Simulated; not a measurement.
# Pb2NaCrF6, PBE +U: a self-consistent calculation at fixed positions

Program: an electronic-structure code (development build), plane waves with its own PAW datasets. The cell is a known structure type with other elements put in, then strained and with its atoms displaced. It was generated, and needn't be a real material.

## Input

Lengths are in Å, energies in eV and positions fractional. Keys for the starting density, mixing and convergence are left out.

```yaml
crystal:
  lattice:
    - [-0.027687, 3.964213, 3.939559]
    - [3.903499, -0.017576, 3.929449]
    - [3.946628, 3.997231, -0.060704]
  atoms:
    - { symbol: Pb, position: [0.245993, 0.251064, 0.255203] }
    - { symbol: Pb, position: [0.758357, 0.759995, 0.73782] }
    - { symbol: Na, position: [0.499583, 0.480209, 0.498749] }
    - { symbol: Cr, position: [0.007601, 0.991254, 0.996793], spin: 3.0 }
    - { symbol: F, position: [0.780296, 0.216332, 0.246785] }
    - { symbol: F, position: [0.235122, 0.766769, 0.228433] }
    - { symbol: F, position: [0.223224, 0.768062, 0.766345] }
    - { symbol: F, position: [0.775601, 0.221376, 0.767792] }
    - { symbol: F, position: [0.237327, 0.224379, 0.773497] }
    - { symbol: F, position: [0.763704, 0.763457, 0.233049] }
kpoints:
  mp_grid: { grid: [4, 4, 4], shift: [0.0, 0.0, 0.5] }
magnetization:
  spin_polarized: true
scf:
  occupations: { method: cold, width: 0.0891 }
hamiltonian:
  pseudopotentials: { kind: paw }
  xc: pbe
  hubbard:
    projectors: atomic
    sites: [{ species: Cr, l: d, u_eff: 5.46 }]
    double_counting: amf
basis:
  ecutwfc: 420
```

## Result

- Free energy: -33530.9034 eV per cell, -3353.0903 eV per atom (its zero depends on the PAW datasets)
- Energy extrapolated to zero smearing: -33530.9018 eV per cell
- Valence electrons: 93
- k-points at the start of the run: 32
- Spin: collinear
- Total spin moment of the cell: about 0.1 μB

Electrons near each atom are the smooth valence density's integral over a sphere (radii in Å: Pb 1.40, Na 1.40, Cr 1.40, F 0.96). The spheres may overlap, only waves up to 11 Å⁻¹ are summed, and the values aren't ionic charges. The spin moments are the program's own, from other spheres that don't overlap.

| Atom | Electrons | Spin moment, μB |
|---|---|---|
| Pb 1 | 11.78 | 0.02 |
| Pb 2 | 11.78 | 0.01 |
| Na 3 | 8.94 | 0.00 |
| Cr 4 | 15.53 | -0.03 |
| F 5 | 6.77 | 0.00 |
| F 6 | 6.78 | 0.00 |
| F 7 | 6.79 | 0.00 |
| F 8 | 6.77 | 0.00 |
| F 9 | 6.78 | 0.00 |
| F 10 | 6.76 | 0.00 |

Eigenvalues of the Hubbard occupation matrices (spin up; spin down):

- Cr 4 3d: 0.15 0.32 0.33 0.93 0.98; 0.15 0.32 0.33 0.96 0.98

Long-wave Fourier components of the smooth valence density, as its integral over the cell times exp(-iG·r), in electrons:

| h k l | d, Å | Re | Im |
|---|---|---|---|
| 0 0 1 | 4.630 | 6.67 | 0.09 |
| 1 0 0 | 4.580 | 9.50 | -0.65 |
| 0 1 0 | 4.563 | 9.78 | -0.12 |
| 1 1 1 | 4.537 | 6.51 | -0.68 |
| 1 0 1 | 3.989 | 12.0 | -1.04 |
| 1 1 0 | 3.964 | 12.1 | 2.00 |
| 0 1 1 | 3.938 | 12.0 | 2.74 |
| 0 1 -1 | 2.830 | 19.4 | 0.38 |
| 1 0 -1 | 2.819 | 19.4 | -2.12 |
| 1 1 2 | 2.808 | 19.1 | 1.41 |
| 1 -1 0 | 2.797 | 19.6 | -0.54 |
| 2 1 1 | 2.794 | 19.0 | 0.07 |
| 1 2 1 | 2.769 | 18.7 | 1.10 |
| 1 0 2 | 2.416 | 0.43 | -0.14 |

This state isn't known to be the ground state.
